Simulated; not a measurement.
# Sr2MoFeO6, LDA: a self-consistent calculation at fixed positions

Program: an electronic-structure code (development build), plane waves with its own PAW datasets. The cell is a slab in vacuum. It was generated, and needn't be a real material.

## Input

Lengths are in Å, energies in eV and positions fractional. Keys for the starting density, mixing and convergence are left out.

```yaml
crystal:
  lattice:
    - [5.645383, 0.0, 0.0]
    - [0.044318, 5.659, 0.0]
    - [0.0, 0.0, 19.08818428]
  atoms:
    - { symbol: Sr, position: [0.874529, 0.36003, 0.44530165] }
    - { symbol: Sr, position: [0.36292, 0.892039, 0.45015994] }
    - { symbol: Mo, position: [0.869852, 0.886475, 0.55129495] }
    - { symbol: Fe, position: [0.359175, 0.383203, 0.55469835] }
    - { symbol: O, position: [0.383471, 0.38536, 0.44579387] }
    - { symbol: O, position: [0.887861, 0.888191, 0.44540276] }
    - { symbol: O, position: [0.650776, 0.625337, 0.54460963] }
    - { symbol: O, position: [0.620345, 0.109255, 0.54502672] }
    - { symbol: O, position: [0.136699, 0.135371, 0.5512774] }
    - { symbol: O, position: [0.13472, 0.635179, 0.54724627] }
kpoints:
  mp_grid: { grid: [3, 3, 1], shift: [0.5, 0.5, 0.0] }
magnetization:
  spin_polarized: false
scf:
  occupations: { method: fermi_dirac, width: 0.0521 }
  lower_state_search: "off"
hamiltonian:
  pseudopotentials: { kind: paw }
  xc: lda
efield:
  axis: 3
  dipole_correction: true
basis:
  ecutwfc: 420
```

## Result

- Free energy: -19483.7131 eV per cell, -1948.3713 eV per atom (its zero depends on the PAW datasets)
- Energy extrapolated to zero smearing: -19483.6856 eV per cell
- Valence electrons: 86
- k-points at the start of the run: 5
- Spin: not polarised

Electrons near each atom are the smooth valence density's integral over a sphere (radii in Å: Sr 1.40, Mo 1.40, Fe 1.40, O 0.95). The spheres may overlap, only waves up to 11 Å⁻¹ are summed, and the values aren't ionic charges.

| Atom | Electrons |
|---|---|
| Sr 1 | 7.97 |
| Sr 2 | 7.99 |
| Mo 3 | 13.02 |
| Fe 4 | 15.87 |
| O 5 | 5.46 |
| O 6 | 5.56 |
| O 7 | 5.58 |
| O 8 | 5.62 |
| O 9 | 5.58 |
| O 10 | 5.58 |

Long-wave Fourier components of the smooth valence density, as the integral over the cell of the density times exp(-iG·r), in electrons:

| h k l | d, Å | Re | Im |
|---|---|---|---|
| 0 0 1 | 19.088 | -80.5 | 6.46 |
| 0 0 2 | 9.544 | 65.4 | -12.2 |
| 0 0 3 | 6.363 | -43.7 | 16.6 |
| 0 1 0 | 5.659 | -0.58 | -2.89 |
| 1 0 0 | 5.645 | -0.81 | -3.40 |
| 0 1 1 | 5.426 | 0.88 | 1.71 |
| 0 1 -1 | 5.426 | 0.13 | 3.47 |
| 1 0 1 | 5.413 | 2.20 | 2.44 |
| 1 0 -1 | 5.413 | -0.51 | 3.82 |
| 0 1 2 | 4.868 | -1.01 | -0.04 |
| 0 1 -2 | 4.868 | 0.48 | -3.46 |
| 1 0 2 | 4.859 | -3.39 | -1.06 |
| 1 0 -2 | 4.859 | 1.54 | -3.68 |
| 0 0 4 | 4.772 | 19.7 | -19.2 |

This state isn't known to be the ground state. Spin polarisation was switched off, and a magnetic state may lie much lower.
